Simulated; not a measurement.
# Ag4Ta2Se8K2, PBE: a self-consistent calculation at fixed positions

Program: an electronic-structure code (development build), plane waves with its own PAW datasets. The cell is a slab in vacuum. It was generated, and needn't be a real material.

## Input

Lengths are in Å, energies in eV and positions fractional. Keys for the starting density, mixing and convergence are left out.

```yaml
crystal:
  lattice:
    - [12.899927, 0.0, 0.0]
    - [1.244091, -5.816717, 0.0]
    - [0.0, 0.0, 18.169494]
  atoms:
    - { symbol: Ag, position: [0.887806, 0.895607, 0.28511] }
    - { symbol: Ag, position: [0.404382, 0.174533, 0.307387] }
    - { symbol: Ta, position: [0.84366, 0.400937, 0.276854] }
    - { symbol: Ta, position: [0.417224, 0.668181, 0.312296] }
    - { symbol: Se, position: [0.434715, 0.399148, 0.025404] }
    - { symbol: Se, position: [0.265908, 0.992595, 0.253305] }
    - { symbol: K, position: [0.533507, 0.911336, 0.113978] }
    - { symbol: K, position: [0.158145, 0.532841, 0.192319] }
    - { symbol: Se, position: [0.714256, 0.765419, 0.20375] }
    - { symbol: Se, position: [0.9439, 0.699973, 0.047836] }
    - { symbol: Ag, position: [0.645451, 0.475047, 0.280835] }
    - { symbol: Ag, position: [0.840366, 0.438415, 0.123319] }
    - { symbol: Se, position: [0.158377, 0.020741, 0.032552] }
    - { symbol: Se, position: [0.509743, 0.402184, 0.216038] }
    - { symbol: Se, position: [0.985082, 0.129539, 0.193684] }
    - { symbol: Se, position: [0.717934, 0.270285, 0.061655] }
kpoints:
  mp_grid: { grid: [2, 3, 1], shift: [0.0, 0.5, 0.0] }
magnetization:
  spin_polarized: false
scf:
  occupations: { method: fermi_dirac, width: 0.0145 }
  lower_state_search: "off"
hamiltonian:
  pseudopotentials: { kind: paw }
  xc: pbe
basis:
  ecutwfc: 420
```

## Result

- Free energy: -97043.3467 eV per cell, -6065.2092 eV per atom (its zero depends on the PAW datasets)
- Energy extrapolated to zero smearing: -97043.3355 eV per cell
- Valence electrons: 248
- k-points at the start of the run: 4
- Spin: not polarised

Electrons near each atom are the smooth valence density's integral over a sphere (radii in Å: Ag 1.40, Ta 1.40, Se 1.40, K 1.40). The spheres may overlap, only waves up to 11 Å⁻¹ are summed, and the values aren't ionic charges.

| Atom | Electrons |
|---|---|
| Ag 1 | 17.93 |
| Ag 2 | 18.05 |
| Ta 3 | 10.92 |
| Ta 4 | 10.88 |
| Se 5 | 14.58 |
| Se 6 | 14.96 |
| K 7 | 7.83 |
| K 8 | 7.78 |
| Se 9 | 14.95 |
| Se 10 | 14.61 |
| Ag 11 | 18.41 |
| Ag 12 | 18.20 |
| Se 13 | 14.51 |
| Se 14 | 15.24 |
| Se 15 | 14.90 |
| Se 16 | 14.80 |

Long-wave Fourier components of the smooth valence density, as its integral over the cell times exp(-iG·r), in electrons:

| h k l | d, Å | Re | Im |
|---|---|---|---|
| 0 0 1 | 18.169 | 75.9 | -183 |
| 1 0 0 | 12.615 | -9.41 | 34.0 |
| 1 0 1 | 10.362 | 46.9 | 26.0 |
| 1 0 -1 | 10.362 | -14.7 | 2.62 |
| 0 0 2 | 9.085 | -72.1 | -46.9 |
| 1 0 2 | 7.372 | 41.6 | -40.7 |
| 1 0 -2 | 7.372 | -9.38 | 7.08 |
| 2 0 0 | 6.307 | 5.47 | 39.6 |
| 0 0 3 | 6.056 | 35.4 | 36.9 |
| 2 0 1 | 5.958 | 35.1 | -5.75 |
| 2 0 -1 | 5.958 | -30.4 | -3.83 |
| 0 1 0 | 5.817 | -15.4 | -20.0 |
| 1 1 0 | 5.760 | 24.3 | -21.1 |
| 0 1 1 | 5.540 | -21.5 | -1.49 |

This state isn't known to be the ground state.
